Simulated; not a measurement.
# Br3Y3B2Ni, a composed functional: a self-consistent calculation at fixed positions

Program: an electronic-structure code (development build), plane waves with its own PAW datasets. The cell is a known structure type with other elements put in, at an estimated volume. It was generated, and needn't be a real material.

## Input

Lengths are in Å, energies in eV and positions fractional. Keys for the starting density, mixing and convergence are left out.

```yaml
crystal:
  lattice:
    - [7.345641, 0.0, 0.0]
    - [0.0, 7.345641, 0.0]
    - [0.0, 0.0, 4.394317]
  atoms:
    - { symbol: Br, position: [0.2268, 0.0, 0.5] }
    - { symbol: Br, position: [0.7732, 0.7732, 0.5] }
    - { symbol: Br, position: [0.0, 0.2268, 0.5] }
    - { symbol: "Y", position: [0.5963, 0.0, 0.0] }
    - { symbol: "Y", position: [0.4037, 0.4037, 0.0] }
    - { symbol: "Y", position: [0.0, 0.5963, 0.0] }
    - { symbol: B, position: [0.33333, 0.66667, 0.5] }
    - { symbol: B, position: [0.66667, 0.33333, 0.5] }
    - { symbol: Ni, position: [0.0, 0.0, 0.0] }
kpoints:
  mp_grid: { grid: [3, 3, 4], shift: [0.5, 0.5, 0.0] }
magnetization:
  spin_polarized: false
scf:
  occupations: { method: fermi_dirac, width: 0.0126 }
  lower_state_search: "off"
hamiltonian:
  pseudopotentials: { kind: paw }
  xc: { exchange: pbe, correlation: pbe }
basis:
  ecutwfc: 420
```

## Result

- Free energy: -26041.0587 eV per cell, -2893.4510 eV per atom (its zero depends on the PAW datasets)
- Energy extrapolated to zero smearing: -26041.0568 eV per cell
- Valence electrons: 78
- k-points at the start of the run: 12
- Spin: not polarised

Electrons near each atom are the smooth valence density's integral over a sphere (radii in Å: Br 1.40, Y 1.40, B 1.15, Ni 1.38). The spheres may overlap, only waves up to 11 Å⁻¹ are summed, and the values aren't ionic charges.

| Atom | Electrons |
|---|---|
| Br 1 | 6.15 |
| Br 2 | 6.08 |
| Br 3 | 6.15 |
| Y 4 | 8.71 |
| Y 5 | 8.75 |
| Y 6 | 8.71 |
| B 7 | 2.12 |
| B 8 | 2.12 |
| Ni 9 | 17.26 |

Long-wave Fourier components of the smooth valence density, as its integral over the cell times exp(-iG·r), in electrons:

| h k l | d, Å | Re | Im |
|---|---|---|---|
| 0 1 0 | 7.346 | 16.1 | 0.04 |
| 1 0 0 | 7.346 | 16.1 | 0.04 |
| 1 1 0 | 5.194 | 7.33 | 8.35 |
| 1 -1 0 | 5.194 | 15.4 | 0.00 |
| 0 0 1 | 4.394 | 19.7 | 0.00 |
| 0 1 1 | 3.771 | 7.58 | -0.01 |
| 0 1 -1 | 3.771 | 7.58 | -0.01 |
| 1 0 1 | 3.771 | 7.58 | -0.01 |
| 1 0 -1 | 3.771 | 7.58 | -0.01 |
| 0 2 0 | 3.673 | 20.3 | -0.01 |
| 2 0 0 | 3.673 | 20.3 | -0.01 |
| 1 1 1 | 3.355 | 6.24 | 17.9 |
| 1 1 -1 | 3.355 | 6.24 | 17.9 |
| 1 -1 1 | 3.355 | 7.63 | 0.00 |

This state isn't known to be the ground state.
